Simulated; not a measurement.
# Tl2Cd2I2Se4, r2SCAN: a self-consistent calculation at fixed positions

Program: an electronic-structure code (development build), plane waves with its own PAW datasets. The cell is a known structure type with other elements put in, then strained and with its atoms displaced. It was generated, and needn't be a real material.

## Input

Lengths are in Å, energies in eV and positions fractional. Keys for the starting density, mixing and convergence are left out.

```yaml
crystal:
  lattice:
    - [-0.04823, 4.113593, 0.017979]
    - [6.904828, -2.135371, 0.067181]
    - [0.044053, -0.045512, -10.001958]
  atoms:
    - { symbol: Tl, position: [0.3134, 0.580155, 0.314305] }
    - { symbol: Tl, position: [0.722002, 0.432198, 0.691429] }
    - { symbol: Cd, position: [0.98454, 0.003423, 0.494793] }
    - { symbol: Cd, position: [0.00195, 0.004742, 0.997179] }
    - { symbol: I, position: [0.363375, 0.722447, 0.918237] }
    - { symbol: I, position: [0.642518, 0.280722, 0.082097] }
    - { symbol: Se, position: [0.920644, 0.849442, 0.261113] }
    - { symbol: Se, position: [0.090186, 0.157781, 0.735418] }
    - { symbol: Se, position: [0.357934, 0.709629, 0.558702] }
    - { symbol: Se, position: [0.639455, 0.290411, 0.435504] }
kpoints:
  mp_grid: { grid: [5, 3, 2], shift: [0.0, 0.5, 0.0] }
magnetization:
  spin_polarized: false
scf:
  occupations: { method: fermi_dirac, width: 0.0372 }
  lower_state_search: "off"
hamiltonian:
  pseudopotentials: { kind: paw }
  xc: r2scan
basis:
  ecutwfc: 500
```

## Result

- Free energy: -76424.7954 eV per cell, -7642.4795 eV per atom (its zero depends on the PAW datasets)
- Energy extrapolated to zero smearing: -76424.7864 eV per cell
- Valence electrons: 164
- k-points at the start of the run: 16
- Spin: not polarised

Electrons near each atom are the smooth valence density's integral over a sphere (radii in Å: Tl 1.40, Cd 1.40, I 1.40, Se 1.40). The spheres may overlap, only waves up to 11 Å⁻¹ are summed, and the values aren't ionic charges.

| Atom | Electrons |
|---|---|
| Tl 1 | 11.19 |
| Tl 2 | 11.14 |
| Cd 3 | 18.67 |
| Cd 4 | 18.60 |
| I 5 | 15.11 |
| I 6 | 15.11 |
| Se 7 | 15.00 |
| Se 8 | 14.97 |
| Se 9 | 14.99 |
| Se 10 | 14.95 |

Long-wave Fourier components of the smooth valence density, as its integral over the cell times exp(-iG·r), in electrons:

| h k l | d, Å | Re | Im |
|---|---|---|---|
| 0 0 1 | 10.002 | -12.0 | -0.70 |
| 0 1 0 | 6.880 | 20.2 | -0.49 |
| 0 1 -1 | 5.686 | 0.15 | 0.59 |
| 0 1 1 | 5.650 | 15.5 | -1.43 |
| 0 0 2 | 5.001 | 26.4 | 2.32 |
| 0 1 -2 | 4.058 | 34.2 | -1.31 |
| 0 1 2 | 4.032 | 8.77 | 1.11 |
| 1 -1 0 | 3.966 | 20.1 | 2.09 |
| 1 0 0 | 3.916 | 16.0 | 1.30 |
| 1 -1 -1 | 3.695 | 11.2 | -0.89 |
| 1 -1 1 | 3.678 | -12.0 | -2.82 |
| 1 0 -1 | 3.659 | -12.6 | -1.99 |
| 1 0 1 | 3.633 | 15.2 | 0.18 |
| 0 2 0 | 3.440 | -11.8 | -1.41 |

This state isn't known to be the ground state.
